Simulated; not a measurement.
# S7Sm3, PBE: a self-consistent calculation at fixed positions

Program: an electronic-structure code (development build), plane waves with its own PAW datasets. The system is an isolated atom, molecule or cluster in a periodic box.

## Input

Lengths are in Å, energies in eV and positions fractional. Keys for the starting density, mixing and convergence are left out.

```yaml
crystal:
  lattice:
    - [17.503799, 0.0, 0.0]
    - [0.0, 17.503799, 0.0]
    - [0.0, 0.0, 17.503799]
  atoms:
    - { symbol: S, position: [0.5, 0.5, 0.5] }
    - { symbol: Sm, position: [0.615894441, 0.566911626, 0.583759278] }
    - { symbol: Sm, position: [0.5, 0.366176747, 0.583759278] }
    - { symbol: S, position: [0.384105559, 0.299265121, 0.5] }
    - { symbol: S, position: [0.5, 0.633823253, 0.667518555] }
    - { symbol: S, position: [0.384105559, 0.433088374, 0.667518555] }
    - { symbol: Sm, position: [0.384105559, 0.566911626, 0.583759278] }
    - { symbol: S, position: [0.615894441, 0.700734879, 0.5] }
    - { symbol: S, position: [0.731788882, 0.5, 0.5] }
    - { symbol: S, position: [0.615894441, 0.433088374, 0.667518555] }
kpoints:
  mp_grid: { grid: [1, 1, 1], shift: [0.0, 0.0, 0.0] }
magnetization:
  spin_polarized: false
scf:
  occupations: { method: fermi_dirac }
  lower_state_search: "off"
hamiltonian:
  pseudopotentials: { kind: paw }
  xc: pbe
basis:
  ecutwfc: 420
```

## Result

- Free energy: -31037.9327 eV per cell, -3103.7933 eV per atom (its zero depends on the PAW datasets)
- Energy extrapolated to zero smearing: -31036.7780 eV per cell
- Valence electrons: 90
- k-points at the start of the run: 1
- Spin: not polarised

Electrons near each atom are the smooth valence density's integral over a sphere (radii in Å: S 1.32, Sm 1.40). The spheres may overlap, only waves up to 11 Å⁻¹ are summed, and the values aren't ionic charges.

| Atom | Electrons |
|---|---|
| S 1 | 5.25 |
| Sm 2 | 13.63 |
| Sm 3 | 13.62 |
| S 4 | 4.96 |
| S 5 | 5.12 |
| S 6 | 5.12 |
| Sm 7 | 13.63 |
| S 8 | 4.93 |
| S 9 | 4.93 |
| S 10 | 5.11 |

Long-wave Fourier components of the smooth valence density, as its integral over the cell times exp(-iG·r), in electrons:

| h k l | d, Å | Re | Im |
|---|---|---|---|
| 0 0 1 | 17.504 | -72.5 | 38.6 |
| 0 1 0 | 17.504 | -68.8 | 0.54 |
| 1 0 0 | 17.504 | -68.8 | 6.11 |
| 0 1 1 | 12.377 | 54.6 | -32.1 |
| 0 1 -1 | 12.377 | 54.8 | 30.8 |
| 1 0 1 | 12.377 | 54.8 | -37.4 |
| 1 0 -1 | 12.377 | 54.7 | 25.5 |
| 1 1 0 | 12.377 | 43.8 | -4.82 |
| 1 -1 0 | 12.377 | 59.3 | -7.10 |
| 1 1 1 | 10.106 | -33.2 | 29.6 |
| 1 1 -1 | 10.106 | -32.7 | -20.5 |
| 1 -1 1 | 10.106 | -47.7 | 32.2 |
| 1 -1 -1 | 10.106 | -48.2 | -18.0 |
| 0 0 2 | 8.752 | 34.9 | -51.5 |

This state isn't known to be the ground state.
